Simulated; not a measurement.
# Y2Hg5, PBE: a self-consistent calculation at fixed positions

Program: an electronic-structure code (development build), plane waves with its own PAW datasets. The cell is a crystal's, with a point defect. It was generated, and needn't be a real material.

## Input

Lengths are in Å, energies in eV and positions fractional. Keys for the starting density, mixing and convergence are left out.

```yaml
crystal:
  lattice:
    - [3.244964, 5.511903, -0.001329]
    - [-3.223579, 5.499556, 0.03555]
    - [-0.027457, 0.01471, 4.826275]
  atoms:
    - { symbol: "Y", position: [0.328171, 0.332499, 0.276377] }
    - { symbol: "Y", position: [0.67603, 0.722245, 0.79301] }
    - { symbol: Hg, position: [0.812971, 0.811185, 0.226493] }
    - { symbol: Hg, position: [0.230185, 0.611743, 0.67587] }
    - { symbol: Hg, position: [0.146765, 0.244359, 0.68731] }
    - { symbol: Hg, position: [0.812648, 0.346847, 0.289222] }
    - { symbol: Hg, position: [0.581929, 0.196178, 0.821844] }
kpoints:
  mp_grid: { grid: [3, 3, 4], shift: [0.5, 0.5, 0.5] }
magnetization:
  spin_polarized: false
scf:
  occupations: { method: fermi_dirac }
  lower_state_search: "off"
hamiltonian:
  pseudopotentials: { kind: paw }
  xc: pbe
basis:
  ecutwfc: 420
```

## Result

- Free energy: -76761.3114 eV per cell, -10965.9016 eV per atom (its zero depends on the PAW datasets)
- Energy extrapolated to zero smearing: -76761.2492 eV per cell
- Valence electrons: 122
- k-points at the start of the run: 18
- Spin: not polarised

Electrons near each atom are the smooth valence density's integral over a sphere (radii in Å: Y 1.40, Hg 1.40). The spheres may overlap, only waves up to 11 Å⁻¹ are summed, and the values aren't ionic charges.

| Atom | Electrons |
|---|---|
| Y 1 | 9.29 |
| Y 2 | 9.08 |
| Hg 3 | 18.82 |
| Hg 4 | 18.87 |
| Hg 5 | 18.91 |
| Hg 6 | 18.67 |
| Hg 7 | 18.93 |

Long-wave Fourier components of the smooth valence density, as its integral over the cell times exp(-iG·r), in electrons:

| h k l | d, Å | Re | Im |
|---|---|---|---|
| 1 0 0 | 5.587 | 3.01 | 9.60 |
| 0 1 0 | 5.568 | -15.9 | -19.5 |
| 1 1 0 | 5.506 | -15.1 | 20.2 |
| 0 0 1 | 4.826 | -7.37 | 12.2 |
| 0 1 1 | 3.670 | 17.3 | 2.59 |
| 1 0 -1 | 3.664 | -42.2 | 27.4 |
| 1 1 1 | 3.640 | -10.3 | 6.80 |
| 1 0 1 | 3.640 | 21.4 | 2.98 |
| 0 1 -1 | 3.624 | 2.41 | 3.17 |
| 1 1 -1 | 3.618 | 5.53 | 6.80 |
| 1 -1 0 | 3.234 | 2.53 | 6.61 |
| 2 1 0 | 3.198 | 2.13 | -17.8 |
| 1 2 0 | 3.187 | -23.7 | -0.06 |
| 2 0 0 | 2.793 | -30.5 | -7.45 |

This state isn't known to be the ground state.
